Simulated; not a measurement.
# Au2Y2As4Se4, r2SCAN: a self-consistent calculation at fixed positions

Program: an electronic-structure code (development build), plane waves with its own PAW datasets. The cell is a stack of two films. It was generated, and needn't be a real material.

## Input

Lengths are in Å, energies in eV and positions fractional. Keys for the starting density, mixing and convergence are left out.

```yaml
crystal:
  lattice:
    - [3.217447, -0.066948, -0.030452]
    - [-0.108304, 5.240344, 0.073852]
    - [-0.143392, 0.214963, 15.20499]
  atoms:
    - { symbol: Au, position: [0.788081, 0.167348, 0.094764] }
    - { symbol: Au, position: [0.907795, 0.659247, 0.273332] }
    - { symbol: "Y", position: [0.274714, 0.65277, 0.098557] }
    - { symbol: "Y", position: [0.354138, 0.17928, 0.262509] }
    - { symbol: As, position: [0.629313, 0.456659, 0.608246] }
    - { symbol: As, position: [0.470571, 0.511522, 0.904899] }
    - { symbol: As, position: [0.261898, 0.012168, 0.426143] }
    - { symbol: As, position: [0.347591, 0.057613, 0.743671] }
    - { symbol: Se, position: [0.34383, 0.53635, 0.456305] }
    - { symbol: Se, position: [0.402523, 0.566844, 0.760189] }
    - { symbol: Se, position: [0.368011, 0.036455, 0.609256] }
    - { symbol: Se, position: [0.36009, 0.026316, 0.942444] }
kpoints:
  mp_grid: { grid: [6, 4, 2], shift: [0.0, 0.0, 0.0] }
magnetization:
  spin_polarized: false
scf:
  occupations: { method: fermi_dirac }
  lower_state_search: "off"
hamiltonian:
  pseudopotentials: { kind: paw }
  xc: r2scan
basis:
  ecutwfc: 500
```

## Result

- Free energy: -75416.0536 eV per cell, -6284.6711 eV per atom (its zero depends on the PAW datasets)
- Energy extrapolated to zero smearing: -75415.9518 eV per cell
- Valence electrons: 184
- k-points at the start of the run: 28
- Spin: not polarised

Electrons near each atom are the smooth valence density's integral over a sphere (radii in Å: Au 1.40, Y 1.40, As 1.40, Se 1.40). The spheres may overlap, only waves up to 11 Å⁻¹ are summed, and the values aren't ionic charges.

| Atom | Electrons |
|---|---|
| Au 1 | 17.95 |
| Au 2 | 17.90 |
| Y 3 | 8.88 |
| Y 4 | 8.99 |
| As 5 | 14.06 |
| As 6 | 14.07 |
| As 7 | 13.98 |
| As 8 | 14.38 |
| Se 9 | 14.98 |
| Se 10 | 15.27 |
| Se 11 | 15.50 |
| Se 12 | 14.95 |

Long-wave Fourier components of the smooth valence density, as its integral over the cell times exp(-iG·r), in electrons:

| h k l | d, Å | Re | Im |
|---|---|---|---|
| 0 0 1 | 15.199 | -4.12 | 7.01 |
| 0 0 2 | 7.599 | -2.04 | -4.31 |
| 0 1 0 | 5.235 | -1.11 | -5.87 |
| 0 0 3 | 5.066 | 5.92 | -1.74 |
| 0 1 1 | 4.993 | 11.0 | -6.25 |
| 0 1 -1 | 4.908 | -0.46 | -4.37 |
| 0 1 2 | 4.368 | -8.07 | -17.8 |
| 0 1 -2 | 4.257 | 24.4 | -2.12 |
| 0 0 4 | 3.800 | -0.42 | 8.12 |
| 0 1 3 | 3.692 | 12.2 | -10.8 |
| 0 1 -3 | 3.591 | 18.4 | 6.17 |
| 1 0 0 | 3.215 | -45.4 | -37.3 |
| 1 0 -1 | 3.157 | -15.1 | 52.3 |
| 1 0 1 | 3.134 | 21.2 | -24.4 |

This state isn't known to be the ground state.
